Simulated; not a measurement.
# As2TeS2, a composed functional: a self-consistent calculation at fixed positions

Program: an electronic-structure code (development build), plane waves with its own PAW datasets. The cell is a known structure type with other elements put in, then strained and with its atoms displaced. It was generated, and needn't be a real material.

## Input

Lengths are in Å, energies in eV and positions fractional. Keys for the starting density, mixing and convergence are left out.

```yaml
crystal:
  lattice:
    - [1.880294, 3.349219, 0.009705]
    - [-1.970369, 3.401224, -0.050877]
    - [0.174875, -2.306984, 9.239267]
  atoms:
    - { symbol: As, position: [0.390643, 0.39629, 0.16186] }
    - { symbol: As, position: [0.587113, 0.584229, 0.801373] }
    - { symbol: Te, position: [0.202188, 0.192382, 0.626699] }
    - { symbol: S, position: [0.776941, 0.754397, 0.328671] }
    - { symbol: S, position: [0.972785, 0.008905, 0.999964] }
kpoints:
  mp_grid: { grid: [6, 5, 2], shift: [0.0, 0.5, 0.5] }
magnetization:
  spin_polarized: false
scf:
  occupations: { method: fermi_dirac }
  lower_state_search: "off"
hamiltonian:
  pseudopotentials: { kind: paw }
  xc: { exchange: b88, correlation: lda }
basis:
  ecutwfc: 420
```

## Result

- Free energy: -18712.2120 eV per cell, -3742.4424 eV per atom (its zero depends on the PAW datasets)
- Energy extrapolated to zero smearing: -18712.2103 eV per cell
- Valence electrons: 58
- k-points at the start of the run: 30
- Spin: not polarised

Electrons near each atom are the smooth valence density's integral over a sphere (radii in Å: As 1.40, Te 1.40, S 1.32). The spheres may overlap, only waves up to 11 Å⁻¹ are summed, and the values aren't ionic charges.

| Atom | Electrons |
|---|---|
| As 1 | 13.62 |
| As 2 | 13.81 |
| Te 3 | 14.08 |
| S 4 | 5.14 |
| S 5 | 5.25 |

Long-wave Fourier components of the smooth valence density, as its integral over the cell times exp(-iG·r), in electrons:

| h k l | d, Å | Re | Im |
|---|---|---|---|
| 0 0 1 | 9.222 | 4.42 | 7.17 |
| 0 0 2 | 4.611 | -13.6 | -12.3 |
| 1 1 -1 | 3.354 | -9.67 | 7.28 |
| 0 1 0 | 3.343 | -10.8 | -7.70 |
| 0 1 -1 | 3.311 | -5.75 | 2.44 |
| 1 0 0 | 3.290 | -10.6 | -7.33 |
| 1 1 0 | 3.269 | -0.54 | -4.36 |
| 1 0 -1 | 3.200 | -4.98 | 4.00 |
| 0 0 3 | 3.074 | -5.87 | 0.07 |
| 1 1 -2 | 3.046 | -8.30 | -3.20 |
| 1 0 1 | 3.007 | -7.87 | 3.86 |
| 0 1 1 | 2.999 | -7.92 | 4.02 |
| 0 1 -2 | 2.929 | 31.7 | -1.33 |
| 1 1 1 | 2.866 | 31.6 | 5.71 |

This state isn't known to be the ground state.
